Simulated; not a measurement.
# Ba2Ti2O6, r2SCAN: a self-consistent calculation at fixed positions

Program: an electronic-structure code (development build), plane waves with its own PAW datasets. The cell matches entry 9016624 of the Crystallography Open Database, at 1.003 times its volume per atom.

## Input

Lengths are in Å, energies in eV and positions fractional. Keys for the starting density, mixing and convergence are left out.

```yaml
crystal:
  lattice:
    - [4.00864536, 0.0, 0.0]
    - [0.02294545, 8.01725068, 0.0]
    - [0.01147272, 0.01144269, 4.00861533]
  atoms:
    - { symbol: Ba, position: [0.0, 0.0, 0.0] }
    - { symbol: Ba, position: [0.0, 0.5, 0.0] }
    - { symbol: Ti, position: [0.4893, 0.24465, 0.4893] }
    - { symbol: Ti, position: [0.4893, 0.74465, 0.4893] }
    - { symbol: O, position: [0.5113, 0.25565, 0.02] }
    - { symbol: O, position: [0.5113, 0.75565, 0.02] }
    - { symbol: O, position: [0.02, 0.25565, 0.5113] }
    - { symbol: O, position: [0.02, 0.75565, 0.5113] }
    - { symbol: O, position: [0.5113, 0.01, 0.5113] }
    - { symbol: O, position: [0.5113, 0.51, 0.5113] }
kpoints:
  mp_grid: { grid: [5, 3, 5], shift: [0.0, 0.0, 0.0] }
magnetization:
  spin_polarized: true
scf:
  occupations: { method: fermi_dirac, width: 0.0154 }
hamiltonian:
  pseudopotentials: { kind: paw }
  xc: r2scan
basis:
  ecutwfc: 500
```

## Result

- Free energy: -20367.6668 eV per cell, -2036.7667 eV per atom (its zero depends on the PAW datasets)
- Energy extrapolated to zero smearing: -20367.6668 eV per cell
- Valence electrons: 80
- k-points at the start of the run: 24
- Spin: collinear, with every site's spin moment under 0.01 μB

Electrons near each atom are the smooth valence density's integral over a sphere (radii in Å: Ba 1.40, Ti 1.40, O 0.95). The spheres may overlap, only waves up to 11 Å⁻¹ are summed, and the values aren't ionic charges.

| Atom | Electrons |
|---|---|
| Ba 1 | 7.44 |
| Ba 2 | 7.44 |
| Ti 3 | 11.83 |
| Ti 4 | 11.83 |
| O 5 | 5.75 |
| O 6 | 5.75 |
| O 7 | 5.75 |
| O 8 | 5.75 |
| O 9 | 5.75 |
| O 10 | 5.75 |

Long-wave Fourier components of the smooth valence density, as its integral over the cell times exp(-iG·r), in electrons:

| h k l | d, Å | Re | Im |
|---|---|---|---|
| 1 0 0 | 4.009 | -17.1 | -1.03 |
| 0 0 1 | 4.009 | -17.1 | -1.03 |
| 0 2 0 | 4.009 | -17.1 | -1.03 |
| 1 0 1 | 2.839 | 11.2 | 4.12 |
| 0 2 1 | 2.839 | 11.2 | 4.12 |
| 1 2 0 | 2.839 | 11.2 | 4.12 |
| 1 0 -1 | 2.830 | 11.0 | 0.00 |
| 1 -2 0 | 2.830 | 11.0 | 0.00 |
| 0 2 -1 | 2.830 | 11.0 | 0.00 |
| 1 2 1 | 2.321 | 13.7 | -8.23 |
| 1 2 -1 | 2.312 | 14.1 | -2.76 |
| 1 -2 -1 | 2.312 | 14.1 | 2.76 |
| 1 -2 1 | 2.312 | 14.1 | -2.76 |
| 2 0 0 | 2.004 | 29.4 | -2.04 |

This state isn't known to be the ground state.
